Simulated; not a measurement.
# Sb2Au2Na4, r2SCAN with spin-orbit coupling: a self-consistent calculation at fixed positions

Program: an electronic-structure code (development build), plane waves with its own PAW datasets. The cell is strained, with displaced atoms. It was generated, and needn't be a real material.

## Input

Lengths are in Å, energies in eV and positions fractional. Keys for the starting density, mixing and convergence are left out.

```yaml
crystal:
  lattice:
    - [4.608597, 3.736585, 0.038515]
    - [4.486207, -3.586405, 0.045582]
    - [-0.052937, 0.005459, -5.768438]
  atoms:
    - { symbol: Sb, position: [0.189003, 0.782493, 0.764313] }
    - { symbol: Sb, position: [0.789219, 0.183342, 0.262596] }
    - { symbol: Au, position: [0.501885, 0.525377, 0.985301] }
    - { symbol: Au, position: [0.500535, 0.484529, 0.492684] }
    - { symbol: Na, position: [0.644643, 0.992694, 0.735226] }
    - { symbol: Na, position: [0.327173, 0.037092, 0.256193] }
    - { symbol: Na, position: [0.984507, 0.651367, 0.261664] }
    - { symbol: Na, position: [0.022114, 0.341047, 0.766693] }
kpoints:
  mp_grid: { grid: [3, 3, 3], shift: [0.0, 0.0, 0.5] }
magnetization:
  noncollinear: true
  spin_orbit: true
scf:
  occupations: { method: fermi_dirac, width: 0.0418 }
hamiltonian:
  pseudopotentials: { kind: paw_fr }
  xc: r2scan
basis:
  ecutwfc: 500
```

## Result

- Free energy: -45211.9154 eV per cell, -5651.4894 eV per atom (its zero depends on the PAW datasets)
- Energy extrapolated to zero smearing: -45211.9154 eV per cell
- Valence electrons: 104
- k-points at the start of the run: 14
- Spin: spinor wavefunctions, with every site's spin moment under 0.01 μB

Electrons near each atom are the smooth valence density's integral over a sphere (radii in Å: Sb 1.40, Au 1.40, Na 1.40). The spheres may overlap, only waves up to 11 Å⁻¹ are summed, and the values aren't ionic charges.

| Atom | Electrons |
|---|---|
| Sb 1 | 13.33 |
| Sb 2 | 13.28 |
| Au 3 | 17.95 |
| Au 4 | 17.94 |
| Na 5 | 8.27 |
| Na 6 | 8.27 |
| Na 7 | 8.28 |
| Na 8 | 8.29 |

Long-wave Fourier components of the smooth valence density, as the integral over the cell of the density times exp(-iG·r), in electrons:

| h k l | d, Å | Re | Im |
|---|---|---|---|
| 1 0 0 | 5.796 | -17.9 | -0.29 |
| 0 0 1 | 5.768 | -0.72 | 0.69 |
| 0 1 0 | 5.611 | -18.0 | 0.15 |
| 1 1 0 | 4.545 | 33.3 | 2.93 |
| 1 0 -1 | 4.109 | -9.39 | -1.71 |
| 1 0 1 | 4.068 | 11.3 | -2.44 |
| 0 1 -1 | 4.049 | 9.86 | 6.87 |
| 0 1 1 | 3.995 | -11.8 | 1.97 |
| 1 -1 0 | 3.660 | -2.29 | 0.50 |
| 1 1 -1 | 3.602 | 0.21 | -5.48 |
| 1 1 1 | 3.538 | 0.56 | -4.02 |
| 1 -1 1 | 3.094 | -13.1 | 1.39 |
| 1 -1 -1 | 3.087 | 13.4 | 4.43 |
| 2 0 0 | 2.898 | 16.4 | -3.74 |

This state isn't known to be the ground state.
